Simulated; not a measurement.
# Si2Os2Th, r2SCAN: a self-consistent calculation at fixed positions

Program: an electronic-structure code (development build), plane waves with its own PAW datasets. The cell is a crystal's, with a point defect. It was generated, and needn't be a real material.

## Input

Lengths are in Å, energies in eV and positions fractional. Keys for the starting density, mixing and convergence are left out.

```yaml
crystal:
  lattice:
    - [-0.031511, 4.22645, 0.09012]
    - [4.269348, -0.031511, -0.058931]
    - [2.188828, 1.99056, -5.021676]
  atoms:
    - { symbol: Si, position: [0.375731, 0.361241, 0.25081] }
    - { symbol: Si, position: [0.620798, 0.6245, 0.739989] }
    - { symbol: Os, position: [0.7493, 0.212307, 0.520544] }
    - { symbol: Os, position: [0.260587, 0.800185, 0.474237] }
    - { symbol: Th, position: [0.97141, 0.014869, 0.995312] }
kpoints:
  mp_grid: { grid: [5, 5, 4], shift: [0.5, 0.5, 0.0] }
magnetization:
  spin_polarized: false
scf:
  occupations: { method: fermi_dirac, width: 0.046 }
  lower_state_search: "off"
hamiltonian:
  pseudopotentials: { kind: paw }
  xc: r2scan
basis:
  ecutwfc: 500
```

## Result

- Free energy: -37321.0654 eV per cell, -7464.2131 eV per atom (its zero depends on the PAW datasets)
- Energy extrapolated to zero smearing: -37321.0546 eV per cell
- Valence electrons: 52
- k-points at the start of the run: 51
- Spin: not polarised

Electrons near each atom are the smooth valence density's integral over a sphere (radii in Å: Si 1.40, Os 1.40, Th 1.40). The spheres may overlap, only waves up to 11 Å⁻¹ are summed, and the values aren't ionic charges.

| Atom | Electrons |
|---|---|
| Si 1 | 4.03 |
| Si 2 | 3.96 |
| Os 3 | 15.09 |
| Os 4 | 15.13 |
| Th 5 | 8.49 |

Long-wave Fourier components of the smooth valence density, as its integral over the cell times exp(-iG·r), in electrons:

| h k l | d, Å | Re | Im |
|---|---|---|---|
| 0 0 1 | 5.032 | -18.2 | -0.20 |
| 0 1 1 | 3.968 | 0.21 | -0.54 |
| 1 0 0 | 3.954 | 2.24 | 1.09 |
| 0 1 0 | 3.891 | 9.54 | -0.92 |
| 1 0 1 | 3.837 | 0.61 | 1.16 |
| 1 -1 0 | 3.023 | -12.0 | 0.82 |
| 1 1 1 | 2.981 | -12.1 | 1.63 |
| 1 0 -1 | 2.683 | 6.90 | 0.28 |
| 0 1 2 | 2.673 | 3.69 | 0.01 |
| 1 -1 -1 | 2.650 | 18.5 | 0.55 |
| 0 1 -1 | 2.603 | -2.71 | 0.06 |
| 1 1 0 | 2.577 | 16.9 | -0.83 |
| 1 0 2 | 2.575 | 7.35 | 0.68 |
| 1 1 2 | 2.553 | 17.5 | -0.23 |

This state isn't known to be the ground state.
